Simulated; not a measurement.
# S4Sb2Tl2, a composed functional: a self-consistent calculation at fixed positions

Program: an electronic-structure code (development build), plane waves with its own PAW datasets. The cell is a known structure type with other elements put in, then strained and with its atoms displaced. It was generated, and needn't be a real material.

## Input

Lengths are in Å, energies in eV and positions fractional. Keys for the starting density, mixing and convergence are left out.

```yaml
crystal:
  lattice:
    - [3.928124, -0.03257, 0.009232]
    - [-0.035064, 4.267199, 0.07592]
    - [0.026503, 0.202454, 11.362106]
  atoms:
    - { symbol: S, position: [0.986263, 0.507967, 0.272704] }
    - { symbol: S, position: [0.481608, 0.516767, 0.770689] }
    - { symbol: S, position: [0.999035, 0.499845, 0.720679] }
    - { symbol: S, position: [0.499089, 0.502721, 0.225939] }
    - { symbol: Sb, position: [0.999266, 0.003078, 0.003588] }
    - { symbol: Sb, position: [0.510751, 0.992187, 0.502502] }
    - { symbol: Tl, position: [0.474938, 0.484527, 0.000503] }
    - { symbol: Tl, position: [0.986243, 0.488848, 0.5035] }
kpoints:
  mp_grid: { grid: [5, 4, 2], shift: [0.0, 0.0, 0.0] }
magnetization:
  spin_polarized: false
scf:
  occupations: { method: fermi_dirac, width: 0.0873 }
  lower_state_search: "off"
hamiltonian:
  pseudopotentials: { kind: paw }
  xc: { exchange: { b88: 0.7, rpw86: 0.3 }, correlation: lyp }
basis:
  ecutwfc: 420
```

## Result

- Free energy: -39619.7590 eV per cell, -4952.4699 eV per atom (its zero depends on the PAW datasets)
- Energy extrapolated to zero smearing: -39619.6545 eV per cell
- Valence electrons: 80
- k-points at the start of the run: 22
- Spin: not polarised

Electrons near each atom are the smooth valence density's integral over a sphere (radii in Å: S 1.32, Sb 1.40, Tl 1.40). The spheres may overlap, only waves up to 11 Å⁻¹ are summed, and the values aren't ionic charges.

| Atom | Electrons |
|---|---|
| S 1 | 5.70 |
| S 2 | 5.69 |
| S 3 | 5.74 |
| S 4 | 5.72 |
| Sb 5 | 13.14 |
| Sb 6 | 13.14 |
| Tl 7 | 11.48 |
| Tl 8 | 11.51 |

Long-wave Fourier components of the smooth valence density, as its integral over the cell times exp(-iG·r), in electrons:

| h k l | d, Å | Re | Im |
|---|---|---|---|
| 0 0 1 | 11.357 | -0.25 | 0.11 |
| 0 0 2 | 5.678 | 28.2 | -2.05 |
| 0 1 0 | 4.265 | -11.5 | -0.54 |
| 0 1 1 | 4.040 | 0.06 | -1.15 |
| 0 1 -1 | 3.946 | 0.33 | -0.74 |
| 1 0 0 | 3.928 | 0.11 | 0.05 |
| 0 0 3 | 3.785 | 0.43 | 0.37 |
| 1 0 1 | 3.718 | 2.54 | -2.99 |
| 1 0 -1 | 3.706 | 1.27 | -2.59 |
| 0 1 2 | 3.470 | 15.9 | -1.53 |
| 0 1 -2 | 3.353 | 15.6 | -1.51 |
| 1 0 2 | 3.238 | 0.21 | -0.28 |
| 1 0 -2 | 3.223 | 0.09 | 0.75 |
| 1 -1 0 | 2.913 | 0.01 | 1.77 |

This state isn't known to be the ground state.
